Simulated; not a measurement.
# Ni2Cr2O8, PBE +U: a self-consistent calculation at fixed positions

Program: an electronic-structure code (development build), plane waves with its own PAW datasets. The cell matches entry 1008082 of the Crystallography Open Database, at 0.993 times its volume per atom.

## Input

Lengths are in Å, energies in eV and positions fractional. Keys for the starting density, mixing and convergence are left out.

```yaml
crystal:
  lattice:
    - [2.73425559, 4.10836616, 0.0]
    - [2.73425559, -4.10836616, 0.0]
    - [0.0, 0.0, -6.13187491]
  atoms:
    - { symbol: Ni, position: [0.0, 0.0, 0.0], spin: 2.0 }
    - { symbol: Ni, position: [0.0, 0.0, 0.5], spin: -2.0 }
    - { symbol: Cr, position: [0.355, 0.645, 0.75], spin: 3.0 }
    - { symbol: Cr, position: [0.645, 0.355, 0.25], spin: -3.0 }
    - { symbol: O, position: [0.24, 0.76, 0.97], spin: 0.0 }
    - { symbol: O, position: [0.76, 0.24, 0.47], spin: 0.0 }
    - { symbol: O, position: [0.76, 0.24, 0.03], spin: 0.0 }
    - { symbol: O, position: [0.24, 0.76, 0.53], spin: 0.0 }
    - { symbol: O, position: [0.24, 0.28, 0.75], spin: 0.0 }
    - { symbol: O, position: [0.76, 0.72, 0.25], spin: 0.0 }
    - { symbol: O, position: [0.28, 0.24, 0.25], spin: 0.0 }
    - { symbol: O, position: [0.72, 0.76, 0.75], spin: 0.0 }
kpoints:
  mp_grid: { grid: [4, 4, 3], shift: [0.5, 0.5, 0.0] }
magnetization:
  spin_polarized: true
scf:
  occupations: { method: fermi_dirac, width: 0.023 }
hamiltonian:
  pseudopotentials: { kind: paw }
  xc: pbe
  hubbard: { projectors: atomic, sites: [{ species: Ni, l: d, u_eff: 3.28 }] }
basis:
  ecutwfc: 420
```

## Result

- Free energy: -22969.9974 eV per cell, -1914.1664 eV per atom (its zero depends on the PAW datasets)
- Energy extrapolated to zero smearing: -22969.9974 eV per cell
- Valence electrons: 112
- k-points at the start of the run: 16
- Spin: collinear
- Total spin moment of the cell: about 0.0 μB

Electrons near each atom are the smooth valence density's integral over a sphere (radii in Å: Ni 1.38, Cr 1.40, O 0.95). The spheres may overlap, only waves up to 11 Å⁻¹ are summed, and the values aren't ionic charges. The spin moments are the program's own, from other spheres that don't overlap.

| Atom | Electrons | Spin moment, μB |
|---|---|---|
| Ni 1 | 17.61 | 1.56 |
| Ni 2 | 17.61 | -1.56 |
| Cr 3 | 16.68 | 0.00 |
| Cr 4 | 16.68 | 0.00 |
| O 5 | 5.68 | 0.03 |
| O 6 | 5.68 | -0.03 |
| O 7 | 5.68 | 0.03 |
| O 8 | 5.68 | -0.03 |
| O 9 | 5.73 | 0.00 |
| O 10 | 5.73 | 0.00 |
| O 11 | 5.73 | 0.00 |
| O 12 | 5.73 | 0.00 |

Long-wave Fourier components of the smooth valence density, as its integral over the cell times exp(-iG·r), in electrons:

| h k l | d, Å | Re | Im |
|---|---|---|---|
| 0 1 0 | 4.553 | 17.2 | 0.00 |
| 1 0 0 | 4.553 | 17.2 | 0.00 |
| 1 -1 0 | 4.108 | 24.2 | 0.00 |
| 0 1 1 | 3.655 | -20.0 | 0.00 |
| 0 1 -1 | 3.655 | 20.0 | 0.00 |
| 1 0 1 | 3.655 | 20.0 | 0.00 |
| 1 0 -1 | 3.655 | -20.0 | 0.00 |
| 1 -1 1 | 3.413 | -23.4 | 0.00 |
| 1 -1 -1 | 3.413 | 23.4 | 0.00 |
| 0 0 2 | 3.066 | 7.11 | 0.00 |
| 1 1 0 | 2.734 | 42.9 | 0.00 |
| 0 1 2 | 2.543 | 36.6 | 0.00 |
| 0 1 -2 | 2.543 | 36.6 | 0.00 |
| 1 0 2 | 2.543 | 36.6 | 0.00 |

This state isn't known to be the ground state.
